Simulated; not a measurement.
# Fe2C2O6, a composed functional: a self-consistent calculation at fixed positions

Program: an electronic-structure code (development build), plane waves with its own PAW datasets. The cell matches entry 9015534 of the Crystallography Open Database, at 1.022 times its volume per atom.

## Input

Lengths are in Å, energies in eV and positions fractional. Keys for the starting density, mixing and convergence are left out.

```yaml
crystal:
  lattice:
    - [2.36399128, 1.36484992, 5.18056553]
    - [-2.36399128, 1.36484992, 5.18056553]
    - [0.0, -2.72969983, 5.18056553]
  atoms:
    - { symbol: Fe, position: [0.0, 0.0, 0.0] }
    - { symbol: Fe, position: [0.5, 0.5, 0.5] }
    - { symbol: C, position: [0.25, 0.25, 0.25] }
    - { symbol: C, position: [0.75, 0.75, 0.75] }
    - { symbol: O, position: [0.5245, 0.9755, 0.25] }
    - { symbol: O, position: [0.25, 0.5245, 0.9755] }
    - { symbol: O, position: [0.9755, 0.25, 0.5245] }
    - { symbol: O, position: [0.4755, 0.0245, 0.75] }
    - { symbol: O, position: [0.75, 0.4755, 0.0245] }
    - { symbol: O, position: [0.0245, 0.75, 0.4755] }
kpoints:
  mp_grid: { grid: [5, 5, 5], shift: [0.5, 0.5, 0.5] }
magnetization:
  spin_polarized: false
scf:
  occupations: { method: fermi_dirac }
  lower_state_search: "off"
hamiltonian:
  pseudopotentials: { kind: paw }
  xc: { exchange: pbe, correlation: pbe }
basis:
  ecutwfc: 420
```

## Result

- Free energy: -12861.7928 eV per cell, -1286.1793 eV per atom (its zero depends on the PAW datasets)
- Energy extrapolated to zero smearing: -12861.7405 eV per cell
- Valence electrons: 76
- k-points at the start of the run: 19
- Spin: not polarised

Electrons near each atom are the smooth valence density's integral over a sphere (radii in Å: Fe 1.40, C 1.06, O 0.95). The spheres may overlap, only waves up to 11 Å⁻¹ are summed, and the values aren't ionic charges.

| Atom | Electrons |
|---|---|
| Fe 1 | 15.36 |
| Fe 2 | 15.36 |
| C 3 | 5.82 |
| C 4 | 5.82 |
| O 5 | 5.91 |
| O 6 | 5.91 |
| O 7 | 5.91 |
| O 8 | 5.91 |
| O 9 | 5.91 |
| O 10 | 5.91 |

Long-wave Fourier components of the smooth valence density, as its integral over the cell times exp(-iG·r), in electrons:

| h k l | d, Å | Re | Im |
|---|---|---|---|
| 0 1 1 | 3.623 | 13.3 | 0.00 |
| 1 0 1 | 3.623 | 13.3 | 0.00 |
| 1 1 0 | 3.623 | 13.3 | 0.00 |
| 1 1 2 | 2.818 | 31.5 | 0.00 |
| 1 2 1 | 2.818 | 31.5 | 0.00 |
| 2 1 1 | 2.818 | 31.5 | 0.00 |
| 2 2 2 | 2.590 | -6.41 | 0.00 |
| 0 1 -1 | 2.364 | 13.1 | 0.00 |
| 1 0 -1 | 2.364 | 13.1 | 0.00 |
| 1 -1 0 | 2.364 | 13.1 | 0.00 |
| 0 1 2 | 2.151 | -15.0 | 0.00 |
| 0 2 1 | 2.151 | 15.0 | 0.00 |
| 1 0 2 | 2.151 | 15.0 | 0.00 |
| 1 2 0 | 2.151 | -15.0 | 0.00 |

This state isn't known to be the ground state.
